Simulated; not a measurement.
# Fe3Pb3, a composed functional: a self-consistent calculation at fixed positions

Program: an electronic-structure code (development build), plane waves with its own PAW datasets. The cell is disordered. It was generated, and needn't be a real material.

## Input

Lengths are in Å, energies in eV and positions fractional. Keys for the starting density, mixing and convergence are left out.

```yaml
crystal:
  lattice:
    - [4.954295, -1.07744, 0.289456]
    - [0.472284, 5.528929, -0.626998]
    - [0.036715, -0.094907, 4.908628]
  atoms:
    - { symbol: Fe, position: [0.558874, 0.579688, 0.106569] }
    - { symbol: Fe, position: [0.886248, 0.602636, 0.633888] }
    - { symbol: Fe, position: [0.093129, 0.905786, 0.25489] }
    - { symbol: Pb, position: [0.88295, 0.176204, 0.890453] }
    - { symbol: Pb, position: [0.372455, 0.322912, 0.558433] }
    - { symbol: Pb, position: [0.417606, 0.844489, 0.691777] }
kpoints:
  mp_grid: { grid: [4, 4, 4], shift: [0.5, 0.0, 0.5] }
magnetization:
  spin_polarized: false
scf:
  occupations: { method: cold, width: 0.0139 }
  lower_state_search: "off"
hamiltonian:
  pseudopotentials: { kind: paw }
  xc: { exchange: { rpw86: 0.44, rpbe: 0.56 }, correlation: pbe }
basis:
  ecutwfc: 420
```

## Result

- Free energy: -49330.3817 eV per cell, -8221.7303 eV per atom (its zero depends on the PAW datasets)
- Energy extrapolated to zero smearing: -49330.3818 eV per cell
- Valence electrons: 90
- k-points at the start of the run: 32
- Spin: not polarised

Electrons near each atom are the smooth valence density's integral over a sphere (radii in Å: Fe 1.40, Pb 1.40). The spheres may overlap, only waves up to 11 Å⁻¹ are summed, and the values aren't ionic charges.

| Atom | Electrons |
|---|---|
| Fe 1 | 15.19 |
| Fe 2 | 15.30 |
| Fe 3 | 15.17 |
| Pb 4 | 12.05 |
| Pb 5 | 12.16 |
| Pb 6 | 12.17 |

Long-wave Fourier components of the smooth valence density, as its integral over the cell times exp(-iG·r), in electrons:

| h k l | d, Å | Re | Im |
|---|---|---|---|
| 0 1 0 | 5.492 | -5.77 | 12.6 |
| 1 0 0 | 5.026 | 0.29 | 0.65 |
| 0 0 1 | 4.861 | -4.33 | 8.39 |
| 1 -1 0 | 3.966 | 13.2 | -12.7 |
| 0 1 -1 | 3.885 | -3.45 | 3.42 |
| 1 0 1 | 3.588 | -9.91 | 8.98 |
| 1 1 0 | 3.494 | 12.4 | -13.9 |
| 0 1 1 | 3.436 | 8.45 | -7.10 |
| 1 0 -1 | 3.407 | 5.03 | 11.1 |
| 1 -1 1 | 3.289 | -4.28 | -2.77 |
| 1 1 -1 | 2.896 | 19.1 | 9.14 |
| 1 -1 -1 | 2.894 | 12.4 | 32.7 |
| 1 1 1 | 2.782 | 20.9 | -32.2 |
| 0 2 0 | 2.746 | 2.19 | -3.22 |

This state isn't known to be the ground state.
